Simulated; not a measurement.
# In3CsS, r2SCAN: a self-consistent calculation at fixed positions

Program: an electronic-structure code (development build), plane waves with its own PAW datasets. The cell is a known structure type with other elements put in, then strained and with its atoms displaced. It was generated, and needn't be a real material.

## Input

Lengths are in Å, energies in eV and positions fractional. Keys for the starting density, mixing and convergence are left out.

```yaml
crystal:
  lattice:
    - [3.88333, 2.247168, 3.286909]
    - [-3.877544, 2.230336, 3.291555]
    - [-0.011683, -4.475985, 3.288189]
  atoms:
    - { symbol: In, position: [0.480572, 0.978837, 0.483495] }
    - { symbol: In, position: [0.5608, 0.529334, 0.975304] }
    - { symbol: In, position: [0.982201, 0.546835, 0.527929] }
    - { symbol: Cs, position: [0.039534, 0.990884, 0.97092] }
    - { symbol: S, position: [0.540888, 0.560015, 0.574769] }
kpoints:
  mp_grid: { grid: [3, 3, 3], shift: [0.0, 0.5, 0.5] }
magnetization:
  spin_polarized: false
scf:
  occupations: { method: fermi_dirac, width: 0.0812 }
  lower_state_search: "off"
hamiltonian:
  pseudopotentials: { kind: paw }
  xc: r2scan
basis:
  ecutwfc: 500
```

## Result

- Free energy: -23425.9554 eV per cell, -4685.1911 eV per atom (its zero depends on the PAW datasets)
- Energy extrapolated to zero smearing: -23425.9238 eV per cell
- Valence electrons: 54
- k-points at the start of the run: 14
- Spin: not polarised

Electrons near each atom are the smooth valence density's integral over a sphere (radii in Å: In 1.40, Cs 1.40, S 1.32). The spheres may overlap, only waves up to 11 Å⁻¹ are summed, and the values aren't ionic charges.

| Atom | Electrons |
|---|---|
| In 1 | 11.44 |
| In 2 | 11.56 |
| In 3 | 11.43 |
| Cs 4 | 6.70 |
| S 5 | 5.63 |

Long-wave Fourier components of the smooth valence density, as its integral over the cell times exp(-iG·r), in electrons:

| h k l | d, Å | Re | Im |
|---|---|---|---|
| 1 0 0 | 5.559 | -8.56 | 3.52 |
| 0 0 1 | 5.550 | -8.87 | 5.60 |
| 0 1 0 | 5.550 | -8.54 | 8.60 |
| 0 1 1 | 3.981 | -3.04 | -7.86 |
| 1 1 0 | 3.976 | -2.65 | -8.71 |
| 1 0 1 | 3.972 | -1.74 | 2.11 |
| 1 0 -1 | 3.885 | 0.18 | 1.19 |
| 1 -1 0 | 3.880 | -0.58 | -6.26 |
| 0 1 -1 | 3.870 | -0.59 | 1.50 |
| 1 1 1 | 3.289 | 24.9 | -0.64 |
| 1 -1 -1 | 3.187 | 22.5 | -2.45 |
| 1 1 -1 | 3.179 | 21.8 | -4.86 |
| 1 -1 1 | 3.174 | 23.9 | 2.82 |
| 2 0 0 | 2.779 | 23.0 | -4.10 |

This state isn't known to be the ground state.
